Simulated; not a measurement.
# Sn2Zr6, r2SCAN: a self-consistent calculation at fixed positions

Program: an electronic-structure code (development build), plane waves with its own PAW datasets. The cell is a known structure type with other elements put in, at an estimated volume, with no exact symmetry. It was generated, and needn't be a real material.

## Input

Lengths are in Å, energies in eV and positions fractional. Keys for the starting density, mixing and convergence are left out.

```yaml
crystal:
  lattice:
    - [5.54424042, 0.00144874, 0.00271689]
    - [0.00144874, 5.54078337, -0.00059706]
    - [0.00271689, -0.00059706, 5.54666618]
  atoms:
    - { symbol: Sn, position: [0.976629, 0.963722, 0.026305] }
    - { symbol: Sn, position: [0.51043, 0.477342, 0.529286] }
    - { symbol: Zr, position: [0.269315, 0.022774, 0.503394] }
    - { symbol: Zr, position: [0.48801, 0.765273, 0.004613] }
    - { symbol: Zr, position: [0.74396, 0.02107, 0.433295] }
    - { symbol: Zr, position: [0.51211, 0.261801, 0.992744] }
    - { symbol: Zr, position: [0.008491, 0.487431, 0.739324] }
    - { symbol: Zr, position: [0.983326, 0.529375, 0.236925] }
kpoints:
  mp_grid: { grid: [3, 3, 3], shift: [0.0, 0.0, 0.0] }
magnetization:
  spin_polarized: false
scf:
  occupations: { method: gaussian, width: 0.0225 }
  lower_state_search: "off"
hamiltonian:
  pseudopotentials: { kind: paw }
  xc: r2scan
basis:
  ecutwfc: 500
```

## Result

- Free energy: -37248.5706 eV per cell, -4656.0713 eV per atom (its zero depends on the PAW datasets)
- Energy extrapolated to zero smearing: -37248.5687 eV per cell
- Valence electrons: 100
- k-points at the start of the run: 14
- Spin: not polarised

Electrons near each atom are the smooth valence density's integral over a sphere (radii in Å: Sn 1.40, Zr 1.40). The spheres may overlap, only waves up to 11 Å⁻¹ are summed, and the values aren't ionic charges.

| Atom | Electrons |
|---|---|
| Sn 1 | 12.63 |
| Sn 2 | 12.57 |
| Zr 3 | 10.16 |
| Zr 4 | 10.19 |
| Zr 5 | 10.31 |
| Zr 6 | 10.21 |
| Zr 7 | 10.13 |
| Zr 8 | 10.22 |

Long-wave Fourier components of the smooth valence density, as its integral over the cell times exp(-iG·r), in electrons:

| h k l | d, Å | Re | Im |
|---|---|---|---|
| 0 0 1 | 5.547 | 1.01 | -3.34 |
| 1 0 0 | 5.544 | -1.64 | 3.08 |
| 0 1 0 | 5.541 | 0.05 | -0.67 |
| 1 0 1 | 3.923 | 10.1 | -1.95 |
| 0 1 -1 | 3.920 | 1.77 | 12.4 |
| 1 1 0 | 3.920 | 3.46 | 5.07 |
| 0 1 1 | 3.920 | 7.52 | -0.72 |
| 1 0 -1 | 3.919 | 0.68 | 5.00 |
| 1 -1 0 | 3.918 | 2.11 | -4.32 |
| 1 1 1 | 3.202 | 4.63 | 2.83 |
| 1 -1 1 | 3.201 | 0.56 | 1.80 |
| 1 1 -1 | 3.200 | -2.02 | 2.79 |
| 1 -1 -1 | 3.199 | -0.90 | 0.98 |
| 0 0 2 | 2.773 | 23.5 | -2.82 |

This state isn't known to be the ground state.
